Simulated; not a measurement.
# Nb3Mn3Si3, PBE: a self-consistent calculation at fixed positions

Program: an electronic-structure code (development build), plane waves with its own PAW datasets. The cell is disordered. It was generated, and needn't be a real material.

## Input

Lengths are in Å, energies in eV and positions fractional. Keys for the starting density, mixing and convergence are left out.

```yaml
crystal:
  lattice:
    - [4.408413, -0.615332, 0.051305]
    - [0.542267, 5.489862, 0.349805]
    - [-0.468073, 0.116982, 5.400616]
  atoms:
    - { symbol: Nb, position: [0.603397, 0.772294, 0.797525] }
    - { symbol: Nb, position: [0.68781, 0.318002, 0.214] }
    - { symbol: Nb, position: [0.722745, 0.297673, 0.719122] }
    - { symbol: Mn, position: [0.212463, 0.371766, 0.45721] }
    - { symbol: Mn, position: [0.002232, 0.843302, 0.161079] }
    - { symbol: Mn, position: [0.51083, 0.739248, 0.322791] }
    - { symbol: Si, position: [0.244642, 0.459461, 0.951607] }
    - { symbol: Si, position: [0.256136, 0.085642, 0.876577] }
    - { symbol: Si, position: [0.997625, 0.982146, 0.54931] }
kpoints:
  mp_grid: { grid: [4, 3, 4], shift: [0.5, 0.0, 0.0] }
magnetization:
  spin_polarized: false
scf:
  occupations: { method: fermi_dirac }
  lower_state_search: "off"
hamiltonian:
  pseudopotentials: { kind: paw }
  xc: pbe
basis:
  ecutwfc: 420
```

## Result

- Free energy: -27257.0852 eV per cell, -3028.5650 eV per atom (its zero depends on the PAW datasets)
- Energy extrapolated to zero smearing: -27256.9132 eV per cell
- Valence electrons: 96
- k-points at the start of the run: 24
- Spin: not polarised

Electrons near each atom are the smooth valence density's integral over a sphere (radii in Å: Nb 1.40, Mn 1.40, Si 1.40). The spheres may overlap, only waves up to 11 Å⁻¹ are summed, and the values aren't ionic charges.

| Atom | Electrons |
|---|---|
| Nb 1 | 11.68 |
| Nb 2 | 11.57 |
| Nb 3 | 11.82 |
| Mn 4 | 14.86 |
| Mn 5 | 14.85 |
| Mn 6 | 14.71 |
| Si 7 | 3.96 |
| Si 8 | 4.31 |
| Si 9 | 4.07 |

Long-wave Fourier components of the smooth valence density, as its integral over the cell times exp(-iG·r), in electrons:

| h k l | d, Å | Re | Im |
|---|---|---|---|
| 0 1 0 | 5.508 | -6.29 | 3.72 |
| 0 0 1 | 5.391 | -6.28 | -13.0 |
| 1 0 0 | 4.436 | -7.54 | 7.78 |
| 0 1 1 | 4.002 | 19.5 | 10.2 |
| 0 1 -1 | 3.719 | -0.35 | 8.59 |
| 1 0 -1 | 3.558 | 10.6 | 13.3 |
| 1 -1 0 | 3.513 | 8.03 | 8.78 |
| 1 1 0 | 3.399 | 6.88 | -2.67 |
| 1 0 1 | 3.307 | -1.13 | 4.97 |
| 1 -1 -1 | 3.097 | 0.72 | -11.1 |
| 1 1 -1 | 2.891 | 4.23 | 10.1 |
| 1 1 1 | 2.860 | 13.3 | -4.14 |
| 1 -1 1 | 2.811 | -4.93 | -20.6 |
| 0 2 0 | 2.754 | -27.1 | 27.3 |

This state isn't known to be the ground state.
